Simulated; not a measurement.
# Cs2Nb4Ag2, r2SCAN: a self-consistent calculation at fixed positions

Program: an electronic-structure code (development build), plane waves with its own PAW datasets. The cell is a known structure type with other elements put in, at an estimated volume. It was generated, and needn't be a real material.

## Input

Lengths are in Å, energies in eV and positions fractional. Keys for the starting density, mixing and convergence are left out.

```yaml
crystal:
  lattice:
    - [4.087555, 0.0, 0.0]
    - [2.043777, -8.971667, 0.0]
    - [0.0, 0.0, -5.313186]
  atoms:
    - { symbol: Cs, position: [0.583, 0.834, 0.75] }
    - { symbol: Cs, position: [0.417, 0.166, 0.25] }
    - { symbol: Nb, position: [0.2199, 0.5602, 0.75] }
    - { symbol: Nb, position: [0.7801, 0.4398, 0.25] }
    - { symbol: Ag, position: [0.8001, 0.3998, 0.75] }
    - { symbol: Ag, position: [0.1999, 0.6002, 0.25] }
    - { symbol: Nb, position: [0.9295, 0.141, 0.75] }
    - { symbol: Nb, position: [0.0705, 0.859, 0.25] }
kpoints:
  mp_grid: { grid: [5, 2, 4], shift: [0.5, 0.0, 0.5] }
magnetization:
  spin_polarized: false
scf:
  occupations: { method: fermi_dirac }
  lower_state_search: "off"
hamiltonian:
  pseudopotentials: { kind: paw }
  xc: r2scan
basis:
  ecutwfc: 500
```

## Result

- Free energy: -44817.3126 eV per cell, -5602.1641 eV per atom (its zero depends on the PAW datasets)
- Energy extrapolated to zero smearing: -44817.1201 eV per cell
- Valence electrons: 108
- k-points at the start of the run: 12
- Spin: not polarised

Electrons near each atom are the smooth valence density's integral over a sphere (radii in Å: Cs 1.40, Nb 1.40, Ag 1.40). The spheres may overlap, only waves up to 11 Å⁻¹ are summed, and the values aren't ionic charges.

| Atom | Electrons |
|---|---|
| Cs 1 | 6.77 |
| Cs 2 | 6.77 |
| Nb 3 | 11.31 |
| Nb 4 | 11.31 |
| Ag 5 | 18.74 |
| Ag 6 | 18.74 |
| Nb 7 | 11.25 |
| Nb 8 | 11.25 |

Long-wave Fourier components of the smooth valence density, as its integral over the cell times exp(-iG·r), in electrons:

| h k l | d, Å | Re | Im |
|---|---|---|---|
| 0 1 0 | 8.972 | -28.4 | 0.00 |
| 0 1 1 | 4.572 | 17.1 | 0.00 |
| 0 1 -1 | 4.572 | -17.1 | 0.00 |
| 0 2 0 | 4.486 | 14.3 | 0.00 |
| 1 1 0 | 3.986 | 20.2 | 0.00 |
| 1 0 0 | 3.986 | 20.2 | 0.00 |
| 0 2 1 | 3.428 | -7.11 | 0.00 |
| 0 2 -1 | 3.428 | 7.11 | 0.00 |
| 1 2 0 | 3.375 | -26.4 | 0.00 |
| 1 -1 0 | 3.375 | -26.4 | 0.00 |
| 1 0 1 | 3.188 | -20.2 | 0.00 |
| 1 0 -1 | 3.188 | 20.2 | 0.00 |
| 1 1 1 | 3.188 | 20.2 | 0.00 |
| 1 1 -1 | 3.188 | -20.2 | 0.00 |

This state isn't known to be the ground state.
